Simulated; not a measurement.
# Cu4P2O10, r2SCAN: a self-consistent calculation at fixed positions

Program: an electronic-structure code (development build), plane waves with its own PAW datasets. The cell is a known structure type with other elements put in, at an estimated volume. It was generated, and needn't be a real material.

## Input

Lengths are in Å, energies in eV and positions fractional. Keys for the starting density, mixing and convergence are left out.

```yaml
crystal:
  lattice:
    - [0.0, 5.41052938, 0.0]
    - [5.41052938, 0.0, 0.0]
    - [2.70526419, 2.70526419, -6.31549466]
  atoms:
    - { symbol: Cu, position: [0.5, 0.5, 0.0] }
    - { symbol: Cu, position: [0.5, 0.0, 0.5] }
    - { symbol: Cu, position: [0.0, 0.5, 0.0] }
    - { symbol: Cu, position: [0.5, 0.5, 0.5] }
    - { symbol: P, position: [0.875, 0.125, 0.75] }
    - { symbol: P, position: [0.125, 0.875, 0.25] }
    - { symbol: O, position: [0.3025, 0.8075, 0.385] }
    - { symbol: O, position: [0.8075, 0.8125, 0.885] }
    - { symbol: O, position: [0.8125, 0.8075, 0.385] }
    - { symbol: O, position: [0.8075, 0.3025, 0.885] }
    - { symbol: O, position: [0.6975, 0.1925, 0.615] }
    - { symbol: O, position: [0.1925, 0.6975, 0.115] }
    - { symbol: O, position: [0.1875, 0.1925, 0.615] }
    - { symbol: O, position: [0.1925, 0.1875, 0.115] }
    - { symbol: O, position: [0.625, 0.375, 0.25] }
    - { symbol: O, position: [0.375, 0.625, 0.75] }
kpoints:
  mp_grid: { grid: [4, 4, 3], shift: [0.5, 0.5, 0.0] }
magnetization:
  spin_polarized: false
scf:
  occupations: { method: methfessel_paxton, width: 0.1008 }
  lower_state_search: "off"
hamiltonian:
  pseudopotentials: { kind: paw }
  xc: r2scan
basis:
  ecutwfc: 500
```

## Result

- Free energy: -33723.5241 eV per cell, -2107.7203 eV per atom (its zero depends on the PAW datasets)
- Energy extrapolated to zero smearing: -33723.5261 eV per cell
- Valence electrons: 146
- k-points at the start of the run: 16
- Spin: not polarised

Electrons near each atom are the smooth valence density's integral over a sphere (radii in Å: Cu 1.40, P 1.39, O 0.95). The spheres may overlap, only waves up to 11 Å⁻¹ are summed, and the values aren't ionic charges.

| Atom | Electrons |
|---|---|
| Cu 1 | 18.70 |
| Cu 2 | 18.69 |
| Cu 3 | 18.69 |
| Cu 4 | 18.70 |
| P 5 | 8.84 |
| P 6 | 8.84 |
| O 7 | 5.87 |
| O 8 | 5.87 |
| O 9 | 5.87 |
| O 10 | 5.87 |
| O 11 | 5.87 |
| O 12 | 5.87 |
| O 13 | 5.87 |
| O 14 | 5.87 |
| O 15 | 5.55 |
| O 16 | 5.55 |

Long-wave Fourier components of the smooth valence density, as its integral over the cell times exp(-iG·r), in electrons:

| h k l | d, Å | Re | Im |
|---|---|---|---|
| 0 1 0 | 4.973 | -28.6 | 0.00 |
| 0 1 1 | 4.973 | -28.6 | 0.00 |
| 1 0 0 | 4.973 | -28.6 | 0.00 |
| 1 0 1 | 4.973 | 28.6 | 0.00 |
| 0 1 -1 | 3.323 | -42.3 | 0.00 |
| 1 0 2 | 3.323 | -42.3 | 0.00 |
| 1 0 -1 | 3.323 | 42.3 | 0.00 |
| 0 1 2 | 3.323 | -42.3 | 0.00 |
| 1 1 0 | 3.272 | 13.5 | 0.00 |
| 1 -1 1 | 3.272 | -13.5 | 0.00 |
| 1 1 2 | 3.272 | -13.5 | 0.00 |
| 1 -1 -1 | 3.272 | 13.5 | 0.00 |
| 0 0 2 | 3.158 | 50.9 | 0.00 |
| 0 2 1 | 2.705 | 10.4 | 0.00 |

This state isn't known to be the ground state.
